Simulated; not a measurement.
# Zr2Os2, a composed functional: a self-consistent calculation at fixed positions

Program: an electronic-structure code (development build), plane waves with its own PAW datasets. The cell is strained, with displaced atoms. It was generated, and needn't be a real material.

## Input

Lengths are in Å, energies in eV and positions fractional. Keys for the starting density, mixing and convergence are left out.

```yaml
crystal:
  lattice:
    - [3.247012, -0.09985, -3.155382]
    - [-0.054487, 3.235464, 0.045362]
    - [3.389972, -0.009125, 3.298342]
  atoms:
    - { symbol: Zr, position: [0.973331, 0.466401, 0.449156] }
    - { symbol: Zr, position: [0.522796, 0.506627, 0.987999] }
    - { symbol: Os, position: [0.028501, 0.046066, 0.00284], spin: 2.0 }
    - { symbol: Os, position: [0.486355, 0.00127, 0.508064], spin: 2.0 }
kpoints:
  mp_grid: { grid: [2, 3, 2], shift: [0, 0, 0] }
magnetization:
  spin_polarized: true
scf:
  occupations: { method: fermi_dirac }
hamiltonian:
  pseudopotentials: { kind: paw }
  xc: { preset: r2scan0, exx: 0.176 }
basis:
  ecutwfc: 500
```

## Result

The hybrid ran on the mesh above. Its free energy and density were then corrected to a 4×6×4 mesh, by adding the change that an r2SCAN run showed between the two meshes.

- Free energy: -31180.6641 eV per cell, -7795.1660 eV per atom (its zero depends on the PAW datasets)
- Valence electrons: 56
- k-points at the start of the run: 8
- Spin: collinear, with every site's spin moment under 0.01 μB

Electrons near each atom are the smooth valence density's integral over a sphere (radii in Å: Zr 1.40, Os 1.40). The spheres may overlap, only waves up to 11 Å⁻¹ are summed, and the values aren't ionic charges.

| Atom | Electrons |
|---|---|
| Zr 1 | 10.31 |
| Zr 2 | 10.22 |
| Os 3 | 15.04 |
| Os 4 | 14.97 |

Long-wave Fourier components of the smooth valence density, as its integral over the cell times exp(-iG·r), in electrons:

| h k l | d, Å | Re | Im |
|---|---|---|---|
| 0 0 1 | 4.728 | 0.43 | -1.69 |
| 1 0 0 | 4.523 | -0.18 | -0.64 |
| 1 0 1 | 3.315 | 7.52 | -4.34 |
| 0 1 0 | 3.233 | 6.57 | -4.04 |
| 1 0 -1 | 3.224 | 6.81 | 2.15 |
| 1 -1 0 | 2.686 | -0.03 | -0.10 |
| 0 1 -1 | 2.672 | -0.25 | -2.45 |
| 0 1 1 | 2.665 | -1.06 | 0.42 |
| 1 1 0 | 2.577 | -0.55 | -6.68 |
| 0 0 2 | 2.364 | 21.0 | 2.20 |
| 1 -1 1 | 2.355 | 21.6 | 1.94 |
| 1 -1 -1 | 2.317 | 20.7 | -0.37 |
| 1 1 1 | 2.276 | 18.8 | -0.71 |
| 2 0 0 | 2.261 | 19.5 | -0.97 |

This state isn't known to be the ground state.
